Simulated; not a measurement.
# V2F4, HSE06: a self-consistent calculation at fixed positions

Program: an electronic-structure code (development build), plane waves with its own PAW datasets. The cell is a known structure type with other elements put in, at an estimated volume. It was generated, and needn't be a real material.

## Input

Lengths are in Å, energies in eV and positions fractional. Keys for the starting density, mixing and convergence are left out.

```yaml
crystal:
  lattice:
    - [4.860463, 0.0, 0.0]
    - [0.0, 4.860463, 0.0]
    - [0.0, 0.0, 3.29383]
  atoms:
    - { symbol: V, position: [0.0, 0.0, 0.0], spin: 2.0 }
    - { symbol: V, position: [0.5, 0.5, 0.5], spin: 2.0 }
    - { symbol: F, position: [0.30346, 0.30346, 0.0] }
    - { symbol: F, position: [0.19654, 0.80346, 0.5] }
    - { symbol: F, position: [0.69654, 0.69654, 0.0] }
    - { symbol: F, position: [0.80346, 0.19654, 0.5] }
kpoints:
  mp_grid: { grid: [2, 2, 3], shift: [0, 0, 0] }
magnetization:
  spin_polarized: true
scf:
  occupations: { method: fermi_dirac, width: 0.0348 }
  lower_state_search: full
hamiltonian:
  pseudopotentials: { kind: paw }
  xc: hse06
basis:
  ecutwfc: 420
```

## Result

The hybrid ran on the mesh above. Its free energy and density were then corrected to a 4×4×6 mesh, by adding the change that a PBE run showed between the two meshes.

- Free energy: -9062.1394 eV per cell, -1510.3566 eV per atom (its zero depends on the PAW datasets)
- Valence electrons: 54
- Spin: collinear
- Total spin moment of the cell: about 0.0 μB

Electrons near each atom are the smooth valence density's integral over a sphere (radii in Å: V 1.40, F 0.96). The spheres may overlap, only waves up to 11 Å⁻¹ are summed, and the values aren't ionic charges. The spin moments are the program's own, from other spheres that don't overlap.

| Atom | Electrons | Spin moment, μB |
|---|---|---|
| V 1 | 12.08 | -2.29 |
| V 2 | 12.08 | 2.29 |
| F 3 | 6.78 | 0.00 |
| F 4 | 6.78 | 0.00 |
| F 5 | 6.78 | 0.00 |
| F 6 | 6.78 | 0.00 |

Long-wave Fourier components of the smooth valence density, as its integral over the cell times exp(-iG·r), in electrons:

| h k l | d, Å | Re | Im |
|---|---|---|---|
| 1 1 0 | 3.437 | 20.6 | 0.00 |
| 1 -1 0 | 3.437 | 20.6 | 0.00 |
| 0 1 1 | 2.727 | 8.81 | 0.00 |
| 0 1 -1 | 2.727 | 8.81 | 0.00 |
| 1 0 1 | 2.727 | 8.81 | 0.00 |
| 1 0 -1 | 2.727 | 8.81 | 0.00 |
| 0 2 0 | 2.430 | -0.72 | 0.00 |
| 2 0 0 | 2.430 | -0.72 | 0.00 |
| 1 1 1 | 2.378 | -16.9 | 0.00 |
| 1 1 -1 | 2.378 | -16.9 | 0.00 |
| 1 -1 1 | 2.378 | 16.9 | 0.00 |
| 1 -1 -1 | 2.378 | 16.9 | 0.00 |
| 1 2 0 | 2.174 | 10.3 | 0.00 |
| 1 -2 0 | 2.174 | -10.3 | 0.00 |

This state isn't known to be the ground state. A hybrid can settle in a wrong state on a partly filled d or f shell, so these values are doubtful.
